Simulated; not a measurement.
# SrSbO3, PBEsol with spin-orbit coupling: a self-consistent calculation at fixed positions

Program: an electronic-structure code (development build), plane waves with its own PAW datasets. The cell is a known structure type with other elements put in, at an estimated volume. It was generated, and needn't be a real material.

## Input

Lengths are in Å, energies in eV and positions fractional. Keys for the starting density, mixing and convergence are left out.

```yaml
crystal:
  lattice:
    - [4.147534, 0.0, 0.0]
    - [0.0, 4.147534, 0.0]
    - [0.0, 0.0, 4.147534]
  atoms:
    - { symbol: Sr, position: [0.0, 0.0, 0.0] }
    - { symbol: Sb, position: [0.5, 0.5, 0.5] }
    - { symbol: O, position: [0.5, 0.5, 0.0] }
    - { symbol: O, position: [0.0, 0.5, 0.5] }
    - { symbol: O, position: [0.5, 0.0, 0.5] }
kpoints:
  mp_grid: { grid: [4, 4, 4], shift: [0.5, 0.5, 0.5] }
magnetization:
  noncollinear: true
  spin_orbit: true
scf:
  occupations: { method: fermi_dirac }
hamiltonian:
  pseudopotentials: { kind: paw_fr }
  xc: pbesol
basis:
  ecutwfc: 420
```

## Result

- Free energy: -11588.0482 eV per cell, -2317.6096 eV per atom (its zero depends on the PAW datasets)
- Energy extrapolated to zero smearing: -11588.0472 eV per cell
- Valence electrons: 43
- k-points at the start of the run: 4
- Spin: spinor wavefunctions, with every site's spin moment under 0.01 μB

Electrons near each atom are the smooth valence density's integral over a sphere (radii in Å: Sr 1.40, Sb 1.40, O 0.95). The spheres may overlap, only waves up to 11 Å⁻¹ are summed, and the values aren't ionic charges.

| Atom | Electrons |
|---|---|
| Sr 1 | 7.95 |
| Sb 2 | 13.59 |
| O 3 | 5.69 |
| O 4 | 5.69 |
| O 5 | 5.69 |

Long-wave Fourier components of the smooth valence density, as its integral over the cell times exp(-iG·r), in electrons:

| h k l | d, Å | Re | Im |
|---|---|---|---|
| 0 0 1 | 4.147 | -9.80 | 0.00 |
| 0 1 0 | 4.147 | -9.80 | 0.00 |
| 1 0 0 | 4.147 | -9.80 | 0.00 |
| 0 1 1 | 2.933 | 8.62 | 0.00 |
| 0 1 -1 | 2.933 | 8.62 | 0.00 |
| 1 0 1 | 2.933 | 8.62 | 0.00 |
| 1 0 -1 | 2.933 | 8.62 | 0.00 |
| 1 1 0 | 2.933 | 8.62 | 0.00 |
| 1 -1 0 | 2.933 | 8.62 | 0.00 |
| 1 1 1 | 2.395 | 7.39 | 0.00 |
| 1 1 -1 | 2.395 | 7.39 | 0.00 |
| 1 -1 1 | 2.395 | 7.39 | 0.00 |
| 1 -1 -1 | 2.395 | 7.39 | 0.00 |
| 0 0 2 | 2.074 | 18.2 | 0.00 |

This state isn't known to be the ground state.
